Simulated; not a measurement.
# Be2In2F8Pb, PBE: a self-consistent calculation at fixed positions

Program: an electronic-structure code (development build), plane waves with its own PAW datasets. The cell is a known structure type with other elements put in, at an estimated volume. It was generated, and needn't be a real material.

## Input

Lengths are in Å, energies in eV and positions fractional. Keys for the starting density, mixing and convergence are left out.

```yaml
crystal:
  lattice:
    - [5.264607, 0.0, 0.0]
    - [-2.632303, 4.559285, 0.0]
    - [-2.632303, 1.519758, 6.59483]
  atoms:
    - { symbol: Be, position: [0.407, 0.593, 0.221] }
    - { symbol: Be, position: [0.593, 0.407, 0.779] }
    - { symbol: In, position: [0.206, 0.794, 0.618] }
    - { symbol: In, position: [0.794, 0.206, 0.382] }
    - { symbol: F, position: [0.33, 0.67, 0.99] }
    - { symbol: F, position: [0.67, 0.33, 0.01] }
    - { symbol: Pb, position: [0.0, 0.0, 0.0] }
    - { symbol: F, position: [0.277, 0.723, 0.293] }
    - { symbol: F, position: [0.277, 0.261, 0.293] }
    - { symbol: F, position: [0.739, 0.723, 0.293] }
    - { symbol: F, position: [0.723, 0.277, 0.707] }
    - { symbol: F, position: [0.261, 0.277, 0.707] }
    - { symbol: F, position: [0.723, 0.739, 0.707] }
kpoints:
  mp_grid: { grid: [4, 4, 3], shift: [0.0, 0.0, 0.0] }
magnetization:
  spin_polarized: false
scf:
  occupations: { method: fermi_dirac, width: 0.0135 }
  lower_state_search: "off"
hamiltonian:
  pseudopotentials: { kind: paw }
  xc: pbe
basis:
  ecutwfc: 420
```

## Result

- Free energy: -29763.6066 eV per cell, -2289.5082 eV per atom (its zero depends on the PAW datasets)
- Energy extrapolated to zero smearing: -29763.6066 eV per cell
- Valence electrons: 100
- k-points at the start of the run: 17
- Spin: not polarised

Electrons near each atom are the smooth valence density's integral over a sphere (radii in Å: Be 1.31, In 1.40, F 0.96, Pb 1.40). The spheres may overlap, only waves up to 11 Å⁻¹ are summed, and the values aren't ionic charges.

| Atom | Electrons |
|---|---|
| Be 1 | 7.21 |
| Be 2 | 7.21 |
| In 3 | 11.35 |
| In 4 | 11.35 |
| F 5 | 6.77 |
| F 6 | 6.77 |
| Pb 7 | 11.72 |
| F 8 | 6.80 |
| F 9 | 6.80 |
| F 10 | 6.80 |
| F 11 | 6.80 |
| F 12 | 6.80 |
| F 13 | 6.80 |

Long-wave Fourier components of the smooth valence density, as its integral over the cell times exp(-iG·r), in electrons:

| h k l | d, Å | Re | Im |
|---|---|---|---|
| 0 0 1 | 6.595 | -1.75 | 0.00 |
| 1 -1 -1 | 4.443 | 2.41 | 0.00 |
| 0 1 0 | 4.443 | 2.41 | 0.00 |
| 1 0 0 | 4.443 | 2.41 | 0.00 |
| 0 1 1 | 4.141 | 0.52 | 0.00 |
| 1 -1 0 | 4.141 | 0.52 | 0.00 |
| 1 0 -1 | 4.141 | 0.52 | 0.00 |
| 0 1 -1 | 3.352 | 0.14 | 0.00 |
| 1 -1 -2 | 3.352 | 0.14 | 0.00 |
| 1 0 1 | 3.352 | 0.14 | 0.00 |
| 0 0 2 | 3.297 | -9.75 | 0.00 |
| 0 1 2 | 2.988 | 15.2 | 0.00 |
| 1 0 -2 | 2.988 | 15.2 | 0.00 |
| 1 -1 1 | 2.988 | 15.2 | 0.00 |

This state isn't known to be the ground state.
